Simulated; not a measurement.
# MnO, CAM-B3LYP: a self-consistent calculation at fixed positions

Program: an electronic-structure code (development build), plane waves with its own PAW datasets. The cell is a known structure type with other elements put in, then strained and with its atoms displaced. It was generated, and needn't be a real material.

## Input

Lengths are in Å, energies in eV and positions fractional. Keys for the starting density, mixing and convergence are left out.

```yaml
crystal:
  lattice:
    - [-0.01131, 2.147312, 2.164157]
    - [2.220368, -0.044558, 2.197405]
    - [2.216716, 2.176909, -0.040907]
  atoms:
    - { symbol: Mn, position: [0.997376, 0.010105, 0.984756], spin: 4.5 }
    - { symbol: O, position: [0.275511, 0.259045, 0.260435], spin: 0.0 }
kpoints:
  mp_grid: { grid: [7, 7, 7], shift: [0, 0, 0] }
magnetization:
  spin_polarized: true
scf:
  occupations: { method: fermi_dirac, width: 0.0428 }
hamiltonian:
  pseudopotentials: { kind: paw }
  xc: cam_b3lyp
basis:
  ecutwfc: 420
```

## Result

- Free energy: -4475.0109 eV per cell, -2237.5055 eV per atom (its zero depends on the PAW datasets)
- Energy extrapolated to zero smearing: -4475.0109 eV per cell
- Valence electrons: 21
- k-points at the start of the run: 172
- Spin: collinear
- Total spin moment of the cell: about 5.0 μB

Electrons near each atom are the smooth valence density's integral over a sphere (radii in Å: Mn 1.40, O 0.95). The spheres may overlap, only waves up to 11 Å⁻¹ are summed, and the values aren't ionic charges. The spin moments are the program's own, from other spheres that don't overlap.

| Atom | Electrons | Spin moment, μB |
|---|---|---|
| Mn 1 | 15.29 | 3.75 |
| O 2 | 5.96 | 0.28 |

Long-wave Fourier components of the smooth valence density, as its integral over the cell times exp(-iG·r), in electrons:

| h k l | d, Å | Re | Im |
|---|---|---|---|
| 0 1 0 | 2.575 | 9.18 | -4.72 |
| 0 0 1 | 2.570 | 9.11 | -3.21 |
| 1 0 0 | 2.523 | 8.65 | -3.85 |
| 1 1 1 | 2.506 | 10.4 | 4.32 |
| 0 1 1 | 2.224 | 4.92 | 0.71 |
| 1 1 0 | 2.200 | 4.94 | 0.36 |
| 1 0 1 | 2.183 | 4.88 | 1.71 |
| 0 1 -1 | 1.577 | 7.68 | -0.89 |
| 1 0 -1 | 1.567 | 7.65 | -0.65 |
| 1 -1 0 | 1.563 | 7.62 | 0.24 |
| 1 2 1 | 1.561 | 7.52 | -0.74 |
| 1 1 2 | 1.553 | 7.39 | 0.14 |
| 2 1 1 | 1.524 | 7.13 | -0.46 |
| 0 2 1 | 1.343 | 4.61 | 1.23 |

This state isn't known to be the ground state.
